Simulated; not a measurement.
# Sr2NBr, PBE0: a self-consistent calculation at fixed positions

Program: an electronic-structure code (development build), plane waves with its own PAW datasets. The cell is strained, with displaced atoms. It was generated, and needn't be a real material.

## Input

Lengths are in Å, energies in eV and positions fractional. Keys for the starting density, mixing and convergence are left out.

```yaml
crystal:
  lattice:
    - [4.075416, 0.003346, 0.025588]
    - [-2.03481, 3.461073, -0.039661]
    - [0.045434, -2.365921, 7.423626]
  atoms:
    - { symbol: Sr, position: [0.23811, 0.441757, 0.675664] }
    - { symbol: Sr, position: [0.785847, 0.5888, 0.312108] }
    - { symbol: "N", position: [0.525392, 0.045759, 0.480987] }
    - { symbol: Br, position: [0.931043, 0.940293, 0.994662] }
kpoints:
  mp_grid: { grid: [3, 3, 2], shift: [0, 0, 0] }
magnetization:
  spin_polarized: false
scf:
  occupations: { method: fermi_dirac }
hamiltonian:
  pseudopotentials: { kind: paw }
  xc: pbe0
basis:
  ecutwfc: 420
```

## Result

The hybrid ran on the mesh above. Its free energy and density were then corrected to a 5×6×3 mesh, by adding the change that a PBE run showed between the two meshes.

- Free energy: -10267.1092 eV per cell, -2566.7773 eV per atom (its zero depends on the PAW datasets)
- Valence electrons: 32
- k-points at the start of the run: 10
- Spin: not polarised

Electrons near each atom are the smooth valence density's integral over a sphere (radii in Å: Sr 1.40, N 1.02, Br 1.40). The spheres may overlap, only waves up to 11 Å⁻¹ are summed, and the values aren't ionic charges.

| Atom | Electrons |
|---|---|
| Sr 1 | 8.05 |
| Sr 2 | 8.08 |
| N 3 | 4.66 |
| Br 4 | 6.15 |

Long-wave Fourier components of the smooth valence density, as the integral over the cell of the density times exp(-iG·r), in electrons:

| h k l | d, Å | Re | Im |
|---|---|---|---|
| 0 0 1 | 7.405 | -5.92 | -0.69 |
| 0 0 2 | 3.702 | 0.61 | 0.70 |
| 1 0 0 | 3.473 | 0.91 | 2.10 |
| 1 -1 0 | 3.456 | 2.90 | -0.25 |
| 0 1 -1 | 3.429 | -0.68 | 2.89 |
| 1 -1 1 | 3.365 | -3.11 | 0.67 |
| 1 0 -1 | 3.348 | -3.03 | 1.43 |
| 0 1 0 | 3.291 | -2.34 | 1.06 |
| 1 0 1 | 2.974 | 13.8 | 0.84 |
| 0 1 -2 | 2.959 | 14.1 | -2.40 |
| 1 -1 -1 | 2.942 | 13.1 | 0.00 |
| 1 -1 2 | 2.779 | 3.75 | -0.41 |
| 1 0 -2 | 2.752 | 4.62 | 1.27 |
| 0 1 1 | 2.711 | 5.38 | 1.08 |

This state isn't known to be the ground state.
